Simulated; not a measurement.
# Ba2Ti2O6, r2SCAN: a self-consistent calculation at fixed positions

Program: an electronic-structure code (development build), plane waves with its own PAW datasets. The cell matches entry 9015236 of the Crystallography Open Database, at 0.972 times its volume per atom.

## Input

Lengths are in Å, energies in eV and positions fractional. Keys for the starting density, mixing and convergence are left out.

```yaml
crystal:
  lattice:
    - [3.97678347, 3.96589759, 0.0]
    - [0.02173214, 3.97673394, 3.96588768]
    - [3.97678347, 0.01083635, 3.96588768]
  atoms:
    - { symbol: Ba, position: [0.0, 0.0, 0.0] }
    - { symbol: Ba, position: [0.5, 0.5, 0.5] }
    - { symbol: Ti, position: [0.24265, 0.24265, 0.24265] }
    - { symbol: Ti, position: [0.74265, 0.74265, 0.74265] }
    - { symbol: O, position: [0.49955, 0.00925, 0.00925] }
    - { symbol: O, position: [0.99955, 0.50925, 0.50925] }
    - { symbol: O, position: [0.00925, 0.49955, 0.00925] }
    - { symbol: O, position: [0.50925, 0.99955, 0.50925] }
    - { symbol: O, position: [0.00925, 0.00925, 0.49955] }
    - { symbol: O, position: [0.50925, 0.50925, 0.99955] }
kpoints:
  mp_grid: { grid: [4, 4, 4], shift: [0.5, 0.5, 0.5] }
magnetization:
  spin_polarized: false
scf:
  occupations: { method: fermi_dirac }
hamiltonian:
  pseudopotentials: { kind: paw }
  xc: r2scan
basis:
  ecutwfc: 500
```

## Result

- Free energy: -20367.5548 eV per cell, -2036.7555 eV per atom (its zero depends on the PAW datasets)
- Energy extrapolated to zero smearing: -20367.5548 eV per cell
- Valence electrons: 80
- k-points at the start of the run: 10
- Spin: not polarised

Electrons near each atom are the smooth valence density's integral over a sphere (radii in Å: Ba 1.40, Ti 1.40, O 0.95). The spheres may overlap, only waves up to 11 Å⁻¹ are summed, and the values aren't ionic charges.

| Atom | Electrons |
|---|---|
| Ba 1 | 7.46 |
| Ba 2 | 7.46 |
| Ti 3 | 12.06 |
| Ti 4 | 12.06 |
| O 5 | 5.78 |
| O 6 | 5.78 |
| O 7 | 5.78 |
| O 8 | 5.78 |
| O 9 | 5.78 |
| O 10 | 5.78 |

Long-wave Fourier components of the smooth valence density, as its integral over the cell times exp(-iG·r), in electrons:

| h k l | d, Å | Re | Im |
|---|---|---|---|
| 1 1 0 | 3.966 | -17.0 | -1.68 |
| 0 1 1 | 3.966 | -17.0 | -1.68 |
| 1 0 1 | 3.966 | -17.0 | -1.68 |
| 1 2 1 | 2.808 | 10.8 | 4.60 |
| 2 1 1 | 2.808 | 10.8 | 4.60 |
| 1 1 2 | 2.808 | 10.8 | 4.60 |
| 1 0 -1 | 2.800 | 10.8 | 0.00 |
| 0 1 -1 | 2.800 | 10.8 | 0.00 |
| 1 -1 0 | 2.800 | 10.8 | 0.00 |
| 2 2 2 | 2.296 | 13.9 | -8.11 |
| 0 2 0 | 2.288 | 13.9 | -2.71 |
| 2 0 0 | 2.288 | 13.9 | -2.71 |
| 0 0 2 | 2.288 | 13.9 | -2.71 |
| 2 2 0 | 1.983 | 28.9 | -1.06 |

This state isn't known to be the ground state.
